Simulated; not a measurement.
# Ag2S4Al2, r2SCAN: a self-consistent calculation at fixed positions

Program: an electronic-structure code (development build), plane waves with its own PAW datasets. The cell is a known structure type with other elements put in, then strained and with its atoms displaced. It was generated, and needn't be a real material.

## Input

Lengths are in Å, energies in eV and positions fractional. Keys for the starting density, mixing and convergence are left out.

```yaml
crystal:
  lattice:
    - [0.002733, 5.79442, -0.01351]
    - [5.786381, 0.002733, 0.005317]
    - [2.889758, 2.910768, -5.222735]
  atoms:
    - { symbol: Ag, position: [0.007108, 0.009345, 0.98039] }
    - { symbol: Ag, position: [0.784036, 0.194981, 0.488648] }
    - { symbol: S, position: [0.408704, 0.414544, 0.72162] }
    - { symbol: S, position: [0.541735, 0.052391, 0.303861] }
    - { symbol: S, position: [0.874553, 0.835758, 0.735922] }
    - { symbol: S, position: [0.185618, 0.638647, 0.221694] }
    - { symbol: Al, position: [0.517542, 0.531232, 0.95606] }
    - { symbol: Al, position: [0.264325, 0.724441, 0.547668] }
kpoints:
  mp_grid: { grid: [4, 4, 4], shift: [0.0, 0.0, 0.5] }
magnetization:
  spin_polarized: false
scf:
  occupations: { method: methfessel_paxton, width: 0.0106 }
  lower_state_search: "off"
hamiltonian:
  pseudopotentials: { kind: paw }
  xc: r2scan
basis:
  ecutwfc: 500
```

## Result

- Free energy: -19917.0231 eV per cell, -2489.6279 eV per atom (its zero depends on the PAW datasets)
- Energy extrapolated to zero smearing: -19917.0231 eV per cell
- Valence electrons: 68
- k-points at the start of the run: 32
- Spin: not polarised

Electrons near each atom are the smooth valence density's integral over a sphere (radii in Å: Ag 1.40, S 1.32, Al 1.40). The spheres may overlap, only waves up to 11 Å⁻¹ are summed, and the values aren't ionic charges.

| Atom | Electrons |
|---|---|
| Ag 1 | 17.97 |
| Ag 2 | 18.11 |
| S 3 | 5.57 |
| S 4 | 5.55 |
| S 5 | 5.67 |
| S 6 | 5.37 |
| Al 7 | 2.32 |
| Al 8 | 2.87 |

Long-wave Fourier components of the smooth valence density, as the integral over the cell of the density times exp(-iG·r), in electrons:

| h k l | d, Å | Re | Im |
|---|---|---|---|
| 0 0 1 | 5.219 | -2.07 | 1.83 |
| 1 0 1 | 5.076 | 11.4 | -12.8 |
| 0 1 0 | 5.065 | 19.8 | -10.7 |
| 0 1 1 | 5.057 | 6.88 | 12.7 |
| 1 0 0 | 5.056 | 14.7 | 11.4 |
| 1 1 1 | 4.096 | -0.24 | -1.42 |
| 1 -1 0 | 4.093 | 2.38 | 8.74 |
| 1 -1 1 | 3.228 | 26.9 | 7.29 |
| 1 1 2 | 3.225 | 28.4 | -6.25 |
| 1 1 0 | 3.219 | 26.7 | 9.99 |
| 1 -1 -1 | 3.213 | 23.4 | -20.5 |
| 1 0 2 | 2.989 | 12.5 | 14.3 |
| 0 1 -1 | 2.984 | 7.71 | 12.0 |
| 0 1 2 | 2.979 | 19.8 | -7.94 |

This state isn't known to be the ground state.
